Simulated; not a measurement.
# Sr2Al2F10, a composed functional: a self-consistent calculation at fixed positions

Program: an electronic-structure code (development build), plane waves with its own PAW datasets. The cell is a known structure type with other elements put in, then strained and with its atoms displaced. It was generated, and needn't be a real material.

## Input

Lengths are in Å, energies in eV and positions fractional. Keys for the starting density, mixing and convergence are left out.

```yaml
crystal:
  lattice:
    - [4.449629, 3.198137, -0.02593]
    - [4.482577, -3.243578, -0.013127]
    - [3.21894, -0.002729, -6.852044]
  atoms:
    - { symbol: Sr, position: [0.517172, 0.455829, 0.754711] }
    - { symbol: Sr, position: [0.453762, 0.55692, 0.268698] }
    - { symbol: Al, position: [0.006527, 0.975574, 0.007227] }
    - { symbol: Al, position: [0.024416, 0.966004, 0.509819] }
    - { symbol: F, position: [0.937173, 0.054148, 0.754832] }
    - { symbol: F, position: [0.054363, 0.941253, 0.244881] }
    - { symbol: F, position: [0.714486, 0.318373, 0.026358] }
    - { symbol: F, position: [0.698552, 0.293536, 0.471683] }
    - { symbol: F, position: [0.267685, 0.719658, 0.976365] }
    - { symbol: F, position: [0.291822, 0.723556, 0.54287] }
    - { symbol: F, position: [0.774884, 0.799285, 0.111954] }
    - { symbol: F, position: [0.229877, 0.262066, 0.372301] }
    - { symbol: F, position: [0.238608, 0.16088, 0.880107] }
    - { symbol: F, position: [0.791644, 0.71881, 0.614095] }
kpoints:
  mp_grid: { grid: [4, 4, 3], shift: [0.5, 0.5, 0.0] }
magnetization:
  spin_polarized: false
scf:
  occupations: { method: methfessel_paxton, width: 0.1031 }
  lower_state_search: "off"
hamiltonian:
  pseudopotentials: { kind: paw }
  xc: { exchange: { pbe: 0.14, b88: 0.86 }, correlation: pbe }
basis:
  ecutwfc: 420
```

## Result

- Free energy: -16307.8609 eV per cell, -1164.8472 eV per atom (its zero depends on the PAW datasets)
- Energy extrapolated to zero smearing: -16307.8609 eV per cell
- Valence electrons: 96
- k-points at the start of the run: 24
- Spin: not polarised

Electrons near each atom are the smooth valence density's integral over a sphere (radii in Å: Sr 1.40, Al 1.40, F 0.96). The spheres may overlap, only waves up to 11 Å⁻¹ are summed, and the values aren't ionic charges.

| Atom | Electrons |
|---|---|
| Sr 1 | 8.26 |
| Sr 2 | 8.31 |
| Al 3 | 5.32 |
| Al 4 | 3.35 |
| F 5 | 6.77 |
| F 6 | 6.79 |
| F 7 | 6.74 |
| F 8 | 6.75 |
| F 9 | 6.84 |
| F 10 | 6.86 |
| F 11 | 6.84 |
| F 12 | 6.75 |
| F 13 | 6.83 |
| F 14 | 6.76 |

Long-wave Fourier components of the smooth valence density, as its integral over the cell times exp(-iG·r), in electrons:

| h k l | d, Å | Re | Im |
|---|---|---|---|
| 0 0 1 | 6.838 | 0.31 | 0.38 |
| 0 1 0 | 5.061 | -1.86 | 2.30 |
| 1 0 0 | 5.007 | -1.06 | -1.60 |
| 0 1 1 | 4.711 | 8.13 | 1.31 |
| 1 0 1 | 4.686 | -0.96 | -0.04 |
| 1 1 1 | 4.397 | 3.29 | -0.04 |
| 1 1 0 | 4.034 | 28.0 | -0.57 |
| 0 1 -1 | 3.632 | 2.41 | -0.22 |
| 1 0 -1 | 3.603 | 3.90 | 0.15 |
| 1 1 2 | 3.435 | 4.68 | -0.88 |
| 0 0 2 | 3.419 | 2.57 | 0.40 |
| 0 1 2 | 3.264 | 17.8 | 2.20 |
| 1 0 2 | 3.263 | 17.2 | -0.26 |
| 1 -1 0 | 3.221 | 19.8 | -4.93 |

This state isn't known to be the ground state.
